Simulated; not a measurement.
# In2Te4Ag2, PBE: a self-consistent calculation at fixed positions

Program: an electronic-structure code (development build), plane waves with its own PAW datasets. The cell is a crystal's, with a point defect. It was generated, and needn't be a real material.

## Input

Lengths are in Å, energies in eV and positions fractional. Keys for the starting density, mixing and convergence are left out.

```yaml
crystal:
  lattice:
    - [-0.098699, 6.451212, 0.025892]
    - [6.639061, -0.098699, 0.097356]
    - [3.178716, 3.151932, -6.258033]
  atoms:
    - { symbol: In, position: [0.540552, 0.511735, 0.964087] }
    - { symbol: Te, position: [0.237674, 0.758239, 0.48401] }
    - { symbol: Ag, position: [0.020093, 0.004593, 0.007716] }
    - { symbol: Ag, position: [0.728785, 0.285137, 0.481275] }
    - { symbol: Te, position: [0.370072, 0.401229, 0.764586] }
    - { symbol: Te, position: [0.645768, 0.084757, 0.242092] }
    - { symbol: Te, position: [0.860725, 0.864736, 0.757066] }
    - { symbol: In, position: [0.155105, 0.609978, 0.240694] }
kpoints:
  mp_grid: { grid: [3, 3, 3], shift: [0.0, 0.0, 0.0] }
magnetization:
  spin_polarized: false
scf:
  occupations: { method: gaussian, width: 0.0582 }
  lower_state_search: "off"
hamiltonian:
  pseudopotentials: { kind: paw }
  xc: pbe
basis:
  ecutwfc: 420
```

## Result

- Free energy: -54294.3747 eV per cell, -6786.7968 eV per atom (its zero depends on the PAW datasets)
- Energy extrapolated to zero smearing: -54294.3741 eV per cell
- Valence electrons: 128
- k-points at the start of the run: 14
- Spin: not polarised

Electrons near each atom are the smooth valence density's integral over a sphere (radii in Å: In 1.40, Te 1.40, Ag 1.40). The spheres may overlap, only waves up to 11 Å⁻¹ are summed, and the values aren't ionic charges.

| Atom | Electrons |
|---|---|
| In 1 | 11.67 |
| Te 2 | 14.15 |
| Ag 3 | 18.04 |
| Ag 4 | 17.95 |
| Te 5 | 14.21 |
| Te 6 | 14.13 |
| Te 7 | 14.15 |
| In 8 | 11.49 |

Long-wave Fourier components of the smooth valence density, as its integral over the cell times exp(-iG·r), in electrons:

| h k l | d, Å | Re | Im |
|---|---|---|---|
| 0 0 1 | 6.317 | 0.50 | 0.84 |
| 0 1 0 | 5.946 | 4.13 | -0.25 |
| 0 1 1 | 5.804 | 5.64 | -5.16 |
| 1 0 0 | 5.764 | 2.24 | 6.13 |
| 1 0 1 | 5.724 | 8.11 | -4.66 |
| 1 -1 0 | 4.696 | 1.98 | -0.24 |
| 1 1 1 | 4.556 | -4.92 | -3.01 |
| 1 -1 1 | 3.795 | 51.8 | 49.0 |
| 1 -1 -1 | 3.743 | 44.0 | -40.6 |
| 1 1 0 | 3.742 | 47.3 | 35.8 |
| 1 1 2 | 3.650 | 47.0 | -38.5 |
| 0 1 -1 | 3.604 | 10.3 | 9.66 |
| 1 0 -1 | 3.540 | 5.48 | -2.14 |
| 1 0 2 | 3.513 | 5.83 | -4.25 |

This state isn't known to be the ground state.
